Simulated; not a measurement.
# Mo2Cl12K4, r2SCAN: a self-consistent calculation at fixed positions

Program: an electronic-structure code (development build), plane waves with its own PAW datasets. The cell is disordered. It was generated, and needn't be a real material.

## Input

Lengths are in Å, energies in eV and positions fractional. Keys for the starting density, mixing and convergence are left out.

```yaml
crystal:
  lattice:
    - [8.813269, 0.250544, 1.244926]
    - [0.798312, 7.543305, -1.002722]
    - [-0.58628, -2.164265, 8.329288]
  atoms:
    - { symbol: Mo, position: [0.369364, 0.491484, 0.497629] }
    - { symbol: Mo, position: [0.422087, 0.770651, 0.284277] }
    - { symbol: Cl, position: [0.703748, 0.89881, 0.576254] }
    - { symbol: Cl, position: [0.319177, 0.124206, 0.224323] }
    - { symbol: Cl, position: [0.591144, 0.367838, 0.185761] }
    - { symbol: Cl, position: [0.474474, 0.163588, 0.599661] }
    - { symbol: Cl, position: [0.610545, 0.532961, 0.954898] }
    - { symbol: Cl, position: [0.239898, 0.439037, 0.803384] }
    - { symbol: Cl, position: [0.308751, 0.92198, 0.653342] }
    - { symbol: Cl, position: [0.674588, 0.399927, 0.623675] }
    - { symbol: Cl, position: [0.2608, 0.202496, 0.960169] }
    - { symbol: Cl, position: [0.559774, 0.127644, 0.877778] }
    - { symbol: Cl, position: [0.191072, 0.159177, 0.520433] }
    - { symbol: Cl, position: [0.539083, 0.758586, 0.7547] }
    - { symbol: K, position: [0.031239, 0.665495, 0.338745] }
    - { symbol: K, position: [0.901993, 0.706826, 0.83196] }
    - { symbol: K, position: [0.919213, 0.199257, 0.819919] }
    - { symbol: K, position: [0.90888, 0.152839, 0.271632] }
kpoints:
  mp_grid: { grid: [2, 3, 3], shift: [0.5, 0.0, 0.5] }
magnetization:
  spin_polarized: false
scf:
  occupations: { method: fermi_dirac, width: 0.0495 }
  lower_state_search: "off"
hamiltonian:
  pseudopotentials: { kind: paw }
  xc: r2scan
basis:
  ecutwfc: 500
```

## Result

- Free energy: -29104.7837 eV per cell, -1616.9324 eV per atom (its zero depends on the PAW datasets)
- Energy extrapolated to zero smearing: -29104.7045 eV per cell
- Valence electrons: 148
- k-points at the start of the run: 9
- Spin: not polarised

Electrons near each atom are the smooth valence density's integral over a sphere (radii in Å: Mo 1.40, Cl 1.28, K 1.40). The spheres may overlap, only waves up to 11 Å⁻¹ are summed, and the values aren't ionic charges.

| Atom | Electrons |
|---|---|
| Mo 1 | 11.87 |
| Mo 2 | 11.90 |
| Cl 3 | 6.19 |
| Cl 4 | 6.12 |
| Cl 5 | 6.11 |
| Cl 6 | 6.14 |
| Cl 7 | 6.15 |
| Cl 8 | 6.14 |
| Cl 9 | 6.11 |
| Cl 10 | 6.16 |
| Cl 11 | 6.14 |
| Cl 12 | 6.12 |
| Cl 13 | 6.19 |
| Cl 14 | 6.08 |
| K 15 | 7.79 |
| K 16 | 7.79 |
| K 17 | 7.80 |
| K 18 | 7.78 |

Long-wave Fourier components of the smooth valence density, as its integral over the cell times exp(-iG·r), in electrons:

| h k l | d, Å | Re | Im |
|---|---|---|---|
| 1 0 0 | 8.791 | -28.7 | -12.4 |
| 0 0 1 | 7.924 | -16.0 | 12.5 |
| 0 1 0 | 6.997 | -3.02 | -10.0 |
| 0 1 -1 | 6.705 | -5.69 | -7.39 |
| 1 0 1 | 6.247 | -2.60 | 10.0 |
| 1 1 0 | 5.915 | 1.20 | -4.96 |
| 1 0 -1 | 5.581 | 16.3 | 13.3 |
| 1 1 -1 | 5.452 | 0.79 | 8.39 |
| 1 -1 1 | 5.218 | 1.77 | -2.65 |
| 1 -1 0 | 5.120 | 9.13 | 1.78 |
| 0 1 1 | 4.452 | 4.10 | -7.01 |
| 2 0 0 | 4.396 | 6.16 | 15.9 |
| 1 1 1 | 4.250 | -9.96 | -18.9 |
| 0 1 -2 | 4.229 | -0.28 | -3.55 |

This state isn't known to be the ground state.
